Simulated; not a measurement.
# Na11Cl12, r2SCAN: a self-consistent calculation at fixed positions

Program: an electronic-structure code (development build), plane waves with its own PAW datasets. The cell is a crystal's, with a point defect. It was generated, and needn't be a real material.

## Input

Lengths are in Å, energies in eV and positions fractional. Keys for the starting density, mixing and convergence are left out.

```yaml
crystal:
  lattice:
    - [0.0, 5.72035289, 5.72035289]
    - [5.72035289, 0.0, 5.72035289]
    - [8.58052934, 8.58052934, 0.0]
  atoms:
    - { symbol: Na, position: [0.0, 0.0, 0.333333333] }
    - { symbol: Na, position: [0.0, 0.0, 0.666666667] }
    - { symbol: Na, position: [0.0, 0.5, 0.0] }
    - { symbol: Na, position: [0.0, 0.5, 0.333333333] }
    - { symbol: Na, position: [0.0, 0.5, 0.666666667] }
    - { symbol: Na, position: [0.5, 0.0, 0.0] }
    - { symbol: Na, position: [0.5, 0.0, 0.333333333] }
    - { symbol: Na, position: [0.5, 0.0, 0.666666667] }
    - { symbol: Na, position: [0.5, 0.5, 0.0] }
    - { symbol: Na, position: [0.5, 0.5, 0.333333333] }
    - { symbol: Na, position: [0.5, 0.5, 0.666666667] }
    - { symbol: Cl, position: [0.25, 0.25, 0.166666667] }
    - { symbol: Cl, position: [0.25, 0.25, 0.5] }
    - { symbol: Cl, position: [0.261218061, 0.261218061, 0.825854626], spin: 0.1667 }
    - { symbol: Cl, position: [0.261218061, 0.738781939, 0.174145374], spin: 0.1667 }
    - { symbol: Cl, position: [0.25, 0.75, 0.5] }
    - { symbol: Cl, position: [0.261218061, 0.738781939, 0.825854626], spin: 0.1667 }
    - { symbol: Cl, position: [0.738781939, 0.261218061, 0.174145374], spin: 0.1667 }
    - { symbol: Cl, position: [0.75, 0.25, 0.5] }
    - { symbol: Cl, position: [0.738781939, 0.261218061, 0.825854626], spin: 0.1667 }
    - { symbol: Cl, position: [0.738781939, 0.738781939, 0.174145374], spin: 0.1667 }
    - { symbol: Cl, position: [0.75, 0.75, 0.5] }
    - { symbol: Cl, position: [0.75, 0.75, 0.833333333] }
kpoints:
  mp_grid: { grid: [3, 3, 2], shift: [0.5, 0.5, 0.5] }
magnetization:
  spin_polarized: true
scf:
  occupations: { method: fermi_dirac }
hamiltonian:
  pseudopotentials: { kind: paw }
  xc: r2scan
basis:
  ecutwfc: 500
```

## Result

- Free energy: -29421.8344 eV per cell, -1279.2102 eV per atom (its zero depends on the PAW datasets)
- Energy extrapolated to zero smearing: -29421.6547 eV per cell
- Valence electrons: 183
- k-points at the start of the run: 6
- Spin: collinear, with every site's spin moment under 0.01 μB

Electrons near each atom are the smooth valence density's integral over a sphere (radii in Å: Na 1.40, Cl 1.28). The spheres may overlap, only waves up to 11 Å⁻¹ are summed, and the values aren't ionic charges.

| Atom | Electrons |
|---|---|
| Na 1 | 8.21 |
| Na 2 | 8.21 |
| Na 3 | 8.21 |
| Na 4 | 8.21 |
| Na 5 | 8.21 |
| Na 6 | 8.21 |
| Na 7 | 8.21 |
| Na 8 | 8.21 |
| Na 9 | 8.21 |
| Na 10 | 8.27 |
| Na 11 | 8.27 |
| Cl 12 | 6.23 |
| Cl 13 | 6.24 |
| Cl 14 | 6.20 |
| Cl 15 | 6.20 |
| Cl 16 | 6.23 |
| Cl 17 | 6.20 |
| Cl 18 | 6.20 |
| Cl 19 | 6.23 |
| Cl 20 | 6.20 |
| Cl 21 | 6.20 |
| Cl 22 | 6.24 |
| Cl 23 | 6.23 |

Long-wave Fourier components of the smooth valence density, as its integral over the cell times exp(-iG·r), in electrons:

| h k l | d, Å | Re | Im |
|---|---|---|---|
| 0 0 1 | 9.908 | -10.2 | 0.00 |
| 1 1 1 | 7.006 | -10.2 | 0.00 |
| 0 1 1 | 6.605 | -9.04 | 0.00 |
| 1 0 1 | 6.605 | -9.04 | 0.00 |
| 0 1 0 | 6.605 | -10.8 | 0.00 |
| 1 0 0 | 6.605 | -10.8 | 0.00 |
| 1 1 2 | 5.720 | -10.3 | 0.00 |
| 1 1 0 | 5.720 | -7.74 | 0.00 |
| 0 0 2 | 4.954 | -10.4 | 0.00 |
| 0 1 2 | 4.806 | -6.81 | 0.00 |
| 1 0 2 | 4.806 | -6.81 | 0.00 |
| 0 1 -1 | 4.806 | -8.89 | 0.00 |
| 1 0 -1 | 4.806 | -8.89 | 0.00 |
| 1 1 3 | 4.045 | -7.04 | 0.00 |

This state isn't known to be the ground state.
